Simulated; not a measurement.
# Ca2H2I2, PBE: a self-consistent calculation at fixed positions

Program: an electronic-structure code (development build), plane waves with its own PAW datasets. The cell is strained, with displaced atoms. It was generated, and needn't be a real material.

## Input

Lengths are in Å, energies in eV and positions fractional. Keys for the starting density, mixing and convergence are left out.

```yaml
crystal:
  lattice:
    - [4.089748, -0.02791, 0.037464]
    - [-0.02791, 4.126982, 0.007615]
    - [0.082282, 0.016725, 8.962547]
  atoms:
    - { symbol: Ca, position: [0.015777, 0.515616, 0.169156] }
    - { symbol: Ca, position: [0.498754, 0.028563, 0.860629] }
    - { symbol: H, position: [0.985351, 0.026516, 0.011805] }
    - { symbol: H, position: [0.481499, 0.521625, 0.998681] }
    - { symbol: I, position: [0.944437, 0.46318, 0.670355] }
    - { symbol: I, position: [0.559189, 0.991086, 0.311731] }
kpoints:
  mp_grid: { grid: [5, 4, 2], shift: [0.5, 0.0, 0.0] }
magnetization:
  spin_polarized: false
scf:
  occupations: { method: fermi_dirac }
  lower_state_search: "off"
hamiltonian:
  pseudopotentials: { kind: paw }
  xc: pbe
basis:
  ecutwfc: 420
```

## Result

- Free energy: -18697.5803 eV per cell, -3116.2634 eV per atom (its zero depends on the PAW datasets)
- Energy extrapolated to zero smearing: -18697.5803 eV per cell
- Valence electrons: 56
- k-points at the start of the run: 22
- Spin: not polarised

Electrons near each atom are the smooth valence density's integral over a sphere (radii in Å: Ca 1.40, H 0.66, I 1.40). The spheres may overlap, only waves up to 11 Å⁻¹ are summed, and the values aren't ionic charges.

| Atom | Electrons |
|---|---|
| Ca 1 | 8.38 |
| Ca 2 | 8.35 |
| H 3 | 0.63 |
| H 4 | 0.63 |
| I 5 | 15.14 |
| I 6 | 15.18 |

Long-wave Fourier components of the smooth valence density, as its integral over the cell times exp(-iG·r), in electrons:

| h k l | d, Å | Re | Im |
|---|---|---|---|
| 0 0 1 | 8.961 | -1.40 | -1.76 |
| 0 0 2 | 4.481 | -19.7 | -1.10 |
| 0 1 0 | 4.127 | 0.22 | -2.81 |
| 1 0 0 | 4.089 | 0.08 | 8.19 |
| 0 1 1 | 3.754 | 6.55 | -10.2 |
| 1 0 1 | 3.746 | -2.29 | 5.48 |
| 0 1 -1 | 3.743 | -2.52 | 11.4 |
| 1 0 -1 | 3.694 | -2.09 | -13.3 |
| 1 0 2 | 3.048 | -0.44 | -29.7 |
| 0 1 2 | 3.041 | -0.89 | 26.4 |
| 0 1 -2 | 3.030 | 0.97 | -24.9 |
| 1 0 -2 | 2.993 | -0.26 | 20.6 |
| 0 0 3 | 2.987 | 10.3 | 6.19 |
| 1 -1 0 | 2.925 | -28.1 | 2.32 |

This state isn't known to be the ground state.
